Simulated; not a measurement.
# Nd2B12, r2SCAN: a self-consistent calculation at fixed positions

Program: an electronic-structure code (development build), plane waves with its own PAW datasets. The cell is a slab in vacuum. It was generated, and needn't be a real material.

## Input

Lengths are in Å, energies in eV and positions fractional. Keys for the starting density, mixing and convergence are left out.

```yaml
crystal:
  lattice:
    - [4.087723, 0.0, 0.0]
    - [0.042217, -4.036333, 0.0]
    - [0.0, 0.0, 24.00658425]
  atoms:
    - { symbol: Nd, position: [0.012595, 0.023311, 0.38716507] }
    - { symbol: Nd, position: [0.989645, 0.001365, 0.55596807] }
    - { symbol: B, position: [0.241365, 0.509771, 0.47035312] }
    - { symbol: B, position: [0.238575, 0.46075, 0.64593047] }
    - { symbol: B, position: [0.493642, 0.510008, 0.41684197] }
    - { symbol: B, position: [0.519466, 0.507107, 0.59484839] }
    - { symbol: B, position: [0.781063, 0.49018, 0.46668709] }
    - { symbol: B, position: [0.784641, 0.482477, 0.64323014] }
    - { symbol: B, position: [0.507259, 0.507773, 0.35406953] }
    - { symbol: B, position: [0.507853, 0.515139, 0.51933671] }
    - { symbol: B, position: [0.480359, 0.198098, 0.4764692] }
    - { symbol: B, position: [0.512811, 0.220732, 0.63495625] }
    - { symbol: B, position: [0.49573, 0.759507, 0.47641133] }
    - { symbol: B, position: [0.515205, 0.809897, 0.64300589] }
kpoints:
  mp_grid: { grid: [5, 5, 1], shift: [0.0, 0.5, 0.0] }
magnetization:
  spin_polarized: false
scf:
  occupations: { method: fermi_dirac, width: 0.0598 }
hamiltonian:
  pseudopotentials: { kind: paw }
  xc: r2scan
efield:
  axis: 3
  dipole_correction: true
basis:
  ecutwfc: 500
```

## Result

- Free energy: -16559.0985 eV per cell, -1182.7927 eV per atom (its zero depends on the PAW datasets)
- Energy extrapolated to zero smearing: -16558.9379 eV per cell
- Valence electrons: 64
- k-points at the start of the run: 13
- Spin: not polarised

Electrons near each atom are the smooth valence density's integral over a sphere (radii in Å: Nd 1.40, B 1.15). The spheres may overlap, only waves up to 11 Å⁻¹ are summed, and the values aren't ionic charges.

| Atom | Electrons |
|---|---|
| Nd 1 | 11.43 |
| Nd 2 | 11.46 |
| B 3 | 4.14 |
| B 4 | 3.35 |
| B 5 | 3.86 |
| B 6 | 3.96 |
| B 7 | 3.71 |
| B 8 | 3.48 |
| B 9 | 2.75 |
| B 10 | 4.13 |
| B 11 | 3.69 |
| B 12 | 4.10 |
| B 13 | 4.35 |
| B 14 | 3.30 |

Long-wave Fourier components of the smooth valence density, as the integral over the cell of the density times exp(-iG·r), in electrons:

| h k l | d, Å | Re | Im |
|---|---|---|---|
| 0 0 1 | 24.007 | -52.2 | 1.14 |
| 0 0 2 | 12.003 | 24.8 | -0.93 |
| 0 0 3 | 8.002 | 1.20 | -0.33 |
| 0 0 4 | 6.002 | -13.1 | 0.79 |
| 0 0 5 | 4.801 | 10.0 | 0.94 |
| 1 0 0 | 4.088 | 2.47 | 0.25 |
| 0 1 0 | 4.036 | 3.49 | -1.61 |
| 1 0 1 | 4.029 | -3.52 | -3.61 |
| 1 0 -1 | 4.029 | -1.53 | 3.22 |
| 0 0 6 | 4.001 | -0.81 | -4.03 |
| 0 1 1 | 3.981 | -3.49 | -1.61 |
| 0 1 -1 | 3.981 | -3.32 | 3.80 |
| 1 0 2 | 3.869 | 3.61 | 3.90 |
| 1 0 -2 | 3.869 | 0.41 | -3.76 |

This state isn't known to be the ground state. Spin polarisation was switched off, and a magnetic state may lie much lower.
